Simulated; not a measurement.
# Na4H8, PBE: a self-consistent calculation at fixed positions

Program: an electronic-structure code (development build), plane waves with its own PAW datasets. The cell is a known structure type with other elements put in, at an estimated volume. It was generated, and needn't be a real material.

## Input

Lengths are in Å, energies in eV and positions fractional. Keys for the starting density, mixing and convergence are left out.

```yaml
crystal:
  lattice:
    - [5.809512, 0.0, 0.0]
    - [0.0, 6.703213, 0.0]
    - [0.0, 0.0, 3.537376]
  atoms:
    - { symbol: Na, position: [0.01, 0.11, 0.25] }
    - { symbol: Na, position: [0.99, 0.89, 0.75] }
    - { symbol: Na, position: [0.51, 0.39, 0.25] }
    - { symbol: Na, position: [0.49, 0.61, 0.75] }
    - { symbol: H, position: [0.01, 0.43, 0.25] }
    - { symbol: H, position: [0.99, 0.57, 0.75] }
    - { symbol: H, position: [0.51, 0.07, 0.25] }
    - { symbol: H, position: [0.49, 0.93, 0.75] }
    - { symbol: H, position: [0.246, 0.742, 0.25] }
    - { symbol: H, position: [0.754, 0.258, 0.75] }
    - { symbol: H, position: [0.746, 0.758, 0.25] }
    - { symbol: H, position: [0.254, 0.242, 0.75] }
kpoints:
  mp_grid: { grid: [3, 3, 5], shift: [0.0, 0.0, 0.0] }
magnetization:
  spin_polarized: false
scf:
  occupations: { method: gaussian, width: 0.0483 }
  lower_state_search: "off"
hamiltonian:
  pseudopotentials: { kind: paw }
  xc: pbe
basis:
  ecutwfc: 420
```

## Result

- Free energy: -6062.0187 eV per cell, -505.1682 eV per atom (its zero depends on the PAW datasets)
- Energy extrapolated to zero smearing: -6062.0123 eV per cell
- Valence electrons: 44
- k-points at the start of the run: 12
- Spin: not polarised

Electrons near each atom are the smooth valence density's integral over a sphere (radii in Å: Na 1.40, H 0.66). The spheres may overlap, only waves up to 11 Å⁻¹ are summed, and the values aren't ionic charges.

| Atom | Electrons |
|---|---|
| Na 1 | 8.32 |
| Na 2 | 8.32 |
| Na 3 | 8.32 |
| Na 4 | 8.32 |
| H 5 | 0.47 |
| H 6 | 0.47 |
| H 7 | 0.47 |
| H 8 | 0.47 |
| H 9 | 0.56 |
| H 10 | 0.56 |
| H 11 | 0.56 |
| H 12 | 0.56 |

Long-wave Fourier components of the smooth valence density, as its integral over the cell times exp(-iG·r), in electrons:

| h k l | d, Å | Re | Im |
|---|---|---|---|
| 1 1 0 | 4.390 | 19.9 | 0.00 |
| 1 -1 0 | 4.390 | 19.9 | 0.00 |
| 0 2 0 | 3.352 | 3.57 | 0.00 |
| 0 1 1 | 3.128 | -15.2 | 0.00 |
| 0 1 -1 | 3.128 | 15.2 | 0.00 |
| 2 0 0 | 2.905 | 25.4 | 0.00 |
| 1 2 0 | 2.903 | -1.77 | 0.00 |
| 1 -2 0 | 2.903 | 1.77 | 0.00 |
| 1 1 1 | 2.755 | -0.97 | 0.00 |
| 1 1 -1 | 2.755 | 0.97 | 0.00 |
| 1 -1 1 | 2.755 | -0.97 | 0.00 |
| 1 -1 -1 | 2.755 | 0.97 | 0.00 |
| 2 1 0 | 2.665 | -2.05 | 0.00 |
| 2 -1 0 | 2.665 | 2.05 | 0.00 |

This state isn't known to be the ground state.
